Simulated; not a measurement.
# LiSnMgPd, PBE: a self-consistent calculation at fixed positions

Program: an electronic-structure code (development build), plane waves with its own PAW datasets. The cell is a crystal's, with a point defect. It was generated, and needn't be a real material.

## Input

Lengths are in Å, energies in eV and positions fractional. Keys for the starting density, mixing and convergence are left out.

```yaml
crystal:
  lattice:
    - [0.015949, 3.176275, 3.182693]
    - [3.17976, 0.009013, 3.189629]
    - [3.183468, 3.186919, 0.005306]
  atoms:
    - { symbol: Li, position: [0.02145, 0.963906, 0.98613] }
    - { symbol: Sn, position: [0.74813, 0.757132, 0.745713] }
    - { symbol: Mg, position: [0.510253, 0.491054, 0.49144] }
    - { symbol: Pd, position: [0.231983, 0.270237, 0.253688] }
kpoints:
  mp_grid: { grid: [5, 5, 5], shift: [0.5, 0.5, 0.0] }
magnetization:
  spin_polarized: false
scf:
  occupations: { method: fermi_dirac }
  lower_state_search: "off"
hamiltonian:
  pseudopotentials: { kind: paw }
  xc: pbe
basis:
  ecutwfc: 420
```

## Result

- Free energy: -15126.9391 eV per cell, -3781.7348 eV per atom (its zero depends on the PAW datasets)
- Energy extrapolated to zero smearing: -15126.9121 eV per cell
- Valence electrons: 45
- k-points at the start of the run: 63
- Spin: not polarised

Electrons near each atom are the smooth valence density's integral over a sphere (radii in Å: Li 1.40, Sn 1.40, Mg 1.40, Pd 1.40). The spheres may overlap, only waves up to 11 Å⁻¹ are summed, and the values aren't ionic charges.

| Atom | Electrons |
|---|---|
| Li 1 | 3.07 |
| Sn 2 | 12.41 |
| Mg 3 | 9.28 |
| Pd 4 | 17.30 |

Long-wave Fourier components of the smooth valence density, as the integral over the cell of the density times exp(-iG·r), in electrons:

| h k l | d, Å | Re | Im |
|---|---|---|---|
| 1 1 1 | 3.681 | -5.21 | 3.88 |
| 0 0 1 | 3.673 | -6.19 | -4.09 |
| 0 1 0 | 3.667 | -6.94 | -3.71 |
| 1 0 0 | 3.657 | -4.21 | -3.55 |
| 1 1 0 | 3.183 | -11.6 | 0.58 |
| 1 0 1 | 3.177 | -11.5 | -1.62 |
| 0 1 1 | 3.174 | -11.5 | 3.43 |
| 1 1 2 | 2.252 | 22.3 | 0.62 |
| 1 2 1 | 2.252 | 22.2 | -0.49 |
| 0 1 -1 | 2.249 | 22.3 | -1.10 |
| 2 1 1 | 2.248 | 22.4 | 0.65 |
| 1 0 -1 | 2.243 | 22.2 | 0.02 |
| 1 -1 0 | 2.238 | 21.9 | 1.11 |
| 2 2 1 | 1.922 | -4.34 | -1.86 |

This state isn't known to be the ground state.
